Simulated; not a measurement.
# NaCl, a composed functional: a self-consistent calculation at fixed positions

Program: an electronic-structure code (development build), plane waves with its own PAW datasets. The cell is a known structure type with other elements put in, at an estimated volume. It was generated, and needn't be a real material.

## Input

Lengths are in Å, energies in eV and positions fractional. Keys for the starting density, mixing and convergence are left out.

```yaml
crystal:
  lattice:
    - [0.0, 2.902675, 2.902675]
    - [2.902675, 0.0, 2.902675]
    - [2.902675, 2.902675, 0.0]
  atoms:
    - { symbol: Na, position: [0.0, 0.0, 0.0] }
    - { symbol: Cl, position: [0.5, 0.5, 0.5] }
kpoints:
  mp_grid: { grid: [5, 5, 5], shift: [0.0, 0.0, 0.0] }
magnetization:
  spin_polarized: false
scf:
  occupations: { method: fermi_dirac, width: 0.0112 }
  lower_state_search: "off"
hamiltonian:
  pseudopotentials: { kind: paw }
  xc: { exchange: { slater: 0.68, rpbe: 0.32 }, correlation: pbe }
basis:
  ecutwfc: 420
```

## Result

- Free energy: -2513.5447 eV per cell, -1256.7724 eV per atom (its zero depends on the PAW datasets)
- Energy extrapolated to zero smearing: -2513.5447 eV per cell
- Valence electrons: 16
- k-points at the start of the run: 10
- Spin: not polarised

Electrons near each atom are the smooth valence density's integral over a sphere (radii in Å: Na 1.40, Cl 1.28). The spheres may overlap, only waves up to 11 Å⁻¹ are summed, and the values aren't ionic charges.

| Atom | Electrons |
|---|---|
| Na 1 | 8.21 |
| Cl 2 | 6.18 |

Long-wave Fourier components of the smooth valence density, as its integral over the cell times exp(-iG·r), in electrons:

| h k l | d, Å | Re | Im |
|---|---|---|---|
| 0 0 1 | 3.352 | 2.84 | 0.00 |
| 0 1 0 | 3.352 | 2.84 | 0.00 |
| 1 0 0 | 3.352 | 2.84 | 0.00 |
| 1 1 1 | 3.352 | 2.84 | 0.00 |
| 0 1 1 | 2.903 | 9.90 | 0.00 |
| 1 0 1 | 2.903 | 9.90 | 0.00 |
| 1 1 0 | 2.903 | 9.90 | 0.00 |
| 0 1 -1 | 2.053 | 6.91 | 0.00 |
| 1 0 -1 | 2.053 | 6.91 | 0.00 |
| 1 1 2 | 2.053 | 6.91 | 0.00 |
| 1 2 1 | 2.053 | 6.91 | 0.00 |
| 1 -1 0 | 2.053 | 6.91 | 0.00 |
| 2 1 1 | 2.053 | 6.91 | 0.00 |
| 0 1 2 | 1.750 | 4.01 | 0.00 |

This state isn't known to be the ground state.
